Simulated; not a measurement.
# O6Co2Y2, r2SCAN: a self-consistent calculation at fixed positions

Program: an electronic-structure code (development build), plane waves with its own PAW datasets. The cell is a known structure type with other elements put in, at an estimated volume. It was generated, and needn't be a real material.

## Input

Lengths are in Å, energies in eV and positions fractional. Keys for the starting density, mixing and convergence are left out.

```yaml
crystal:
  lattice:
    - [3.76934867, 0.0, 3.76934867]
    - [0.0, 3.76934867, 0.0]
    - [3.76934867, 0.0, -3.76934867]
  atoms:
    - { symbol: O, position: [0.25, 0.5, 0.25] }
    - { symbol: O, position: [0.75, 0.5, 0.75] }
    - { symbol: O, position: [0.25, 0.5, 0.75] }
    - { symbol: O, position: [0.75, 0.5, 0.25] }
    - { symbol: O, position: [0.0, 0.0, 0.5] }
    - { symbol: O, position: [0.5, 0.0, 0.0] }
    - { symbol: Co, position: [0.0, 0.5, 0.5], spin: 3.0 }
    - { symbol: Co, position: [0.5, 0.5, 0.0], spin: -3.0 }
    - { symbol: "Y", position: [0.0, 0.0, 0.0] }
    - { symbol: "Y", position: [0.5, 0.0, 0.5] }
kpoints:
  mp_grid: { grid: [4, 5, 4], shift: [0.0, 0.5, 0.0] }
magnetization:
  spin_polarized: true
scf:
  occupations: { method: fermi_dirac, width: 0.0875 }
hamiltonian:
  pseudopotentials: { kind: paw }
  xc: r2scan
basis:
  ecutwfc: 500
```

## Result

- Free energy: -21402.2564 eV per cell, -2140.2256 eV per atom (its zero depends on the PAW datasets)
- Energy extrapolated to zero smearing: -21402.2554 eV per cell
- Valence electrons: 92
- k-points at the start of the run: 42 (the crystal's symmetry wasn't imposed)
- Spin: collinear, with every site's spin moment under 0.01 μB

Electrons near each atom are the smooth valence density's integral over a sphere (radii in Å: O 0.95, Co 1.39, Y 1.40). The spheres may overlap, only waves up to 11 Å⁻¹ are summed, and the values aren't ionic charges.

| Atom | Electrons |
|---|---|
| O 1 | 5.75 |
| O 2 | 5.75 |
| O 3 | 5.75 |
| O 4 | 5.75 |
| O 5 | 5.75 |
| O 6 | 5.75 |
| Co 7 | 18.11 |
| Co 8 | 18.11 |
| Y 9 | 8.57 |
| Y 10 | 8.57 |

Long-wave Fourier components of the smooth valence density, as its integral over the cell times exp(-iG·r), in electrons:

| h k l | d, Å | Re | Im |
|---|---|---|---|
| 0 1 0 | 3.769 | -24.6 | 0.00 |
| 1 0 1 | 3.769 | -24.6 | 0.00 |
| 1 0 -1 | 3.769 | -24.6 | 0.00 |
| 0 0 2 | 2.665 | 23.9 | 0.00 |
| 1 1 1 | 2.665 | 23.9 | 0.00 |
| 1 1 -1 | 2.665 | 23.9 | 0.00 |
| 1 -1 1 | 2.665 | 23.9 | 0.00 |
| 1 -1 -1 | 2.665 | 23.9 | 0.00 |
| 2 0 0 | 2.665 | 23.9 | 0.00 |
| 0 1 2 | 2.176 | 6.58 | 0.00 |
| 0 1 -2 | 2.176 | 6.58 | 0.00 |
| 2 1 0 | 2.176 | 6.57 | 0.00 |
| 2 -1 0 | 2.176 | 6.57 | 0.00 |
| 0 2 0 | 1.885 | 39.7 | 0.00 |

This state isn't known to be the ground state.
